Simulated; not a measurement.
# Ir8Zr8, PBE: a self-consistent calculation at fixed positions

Program: an electronic-structure code (development build), plane waves with its own PAW datasets. The cell is disordered. It was generated, and needn't be a real material.

## Input

Lengths are in Å, energies in eV and positions fractional. Keys for the starting density, mixing and convergence are left out.

```yaml
crystal:
  lattice:
    - [6.589124, -1.098426, -0.018007]
    - [0.351142, 7.428204, -0.80837]
    - [-0.094412, -0.119162, 6.370033]
  atoms:
    - { symbol: Ir, position: [0.936595, 0.28872, 0.549788] }
    - { symbol: Ir, position: [0.624726, 0.426683, 0.46756] }
    - { symbol: Ir, position: [0.487948, 0.125486, 0.581685] }
    - { symbol: Ir, position: [0.082531, 0.630502, 0.016503] }
    - { symbol: Ir, position: [0.278676, 0.278026, 0.304557] }
    - { symbol: Ir, position: [0.321519, 0.866823, 0.762005] }
    - { symbol: Ir, position: [0.720983, 0.912118, 0.878194] }
    - { symbol: Ir, position: [0.943754, 0.347758, 0.169199] }
    - { symbol: Zr, position: [0.566708, 0.224333, 0.014415] }
    - { symbol: Zr, position: [0.334249, 0.926001, 0.190515] }
    - { symbol: Zr, position: [0.285984, 0.501016, 0.674229] }
    - { symbol: Zr, position: [0.552112, 0.613877, 0.041896] }
    - { symbol: Zr, position: [0.917193, 0.989521, 0.258566] }
    - { symbol: Zr, position: [0.997553, 0.663618, 0.435591] }
    - { symbol: Zr, position: [0.149481, 0.173816, 0.860121] }
    - { symbol: Zr, position: [0.602153, 0.787417, 0.475159] }
kpoints:
  mp_grid: { grid: [3, 3, 3], shift: [0.5, 0.0, 0.5] }
magnetization:
  spin_polarized: false
scf:
  occupations: { method: fermi_dirac }
  lower_state_search: "off"
hamiltonian:
  pseudopotentials: { kind: paw }
  xc: pbe
basis:
  ecutwfc: 420
```

## Result

- Free energy: -128953.7611 eV per cell, -8059.6101 eV per atom (its zero depends on the PAW datasets)
- Energy extrapolated to zero smearing: -128953.4879 eV per cell
- Valence electrons: 232
- k-points at the start of the run: 14
- Spin: not polarised

Electrons near each atom are the smooth valence density's integral over a sphere (radii in Å: Ir 1.40, Zr 1.40). The spheres may overlap, only waves up to 11 Å⁻¹ are summed, and the values aren't ionic charges.

| Atom | Electrons |
|---|---|
| Ir 1 | 16.15 |
| Ir 2 | 16.18 |
| Ir 3 | 16.13 |
| Ir 4 | 15.94 |
| Ir 5 | 16.23 |
| Ir 6 | 16.19 |
| Ir 7 | 15.95 |
| Ir 8 | 16.29 |
| Zr 9 | 10.26 |
| Zr 10 | 10.33 |
| Zr 11 | 10.40 |
| Zr 12 | 10.08 |
| Zr 13 | 10.21 |
| Zr 14 | 10.16 |
| Zr 15 | 10.18 |
| Zr 16 | 10.40 |

Long-wave Fourier components of the smooth valence density, as its integral over the cell times exp(-iG·r), in electrons:

| h k l | d, Å | Re | Im |
|---|---|---|---|
| 0 1 0 | 7.366 | -0.34 | -17.9 |
| 1 0 0 | 6.631 | -6.04 | -8.69 |
| 0 0 1 | 6.317 | -7.37 | -6.19 |
| 1 -1 0 | 5.250 | -18.3 | 5.92 |
| 0 1 -1 | 5.136 | 23.8 | 4.23 |
| 1 1 0 | 4.660 | -18.4 | -6.94 |
| 1 0 -1 | 4.643 | 4.16 | 11.7 |
| 0 1 1 | 4.514 | -3.87 | 34.9 |
| 1 0 1 | 4.508 | 17.5 | -25.9 |
| 1 -1 1 | 4.183 | -13.5 | -2.23 |
| 1 1 -1 | 3.949 | 5.20 | 7.09 |
| 1 -1 -1 | 3.907 | 5.16 | 20.2 |
| 0 2 0 | 3.683 | -16.3 | 16.9 |
| 1 1 1 | 3.578 | -3.89 | 8.57 |

This state isn't known to be the ground state.
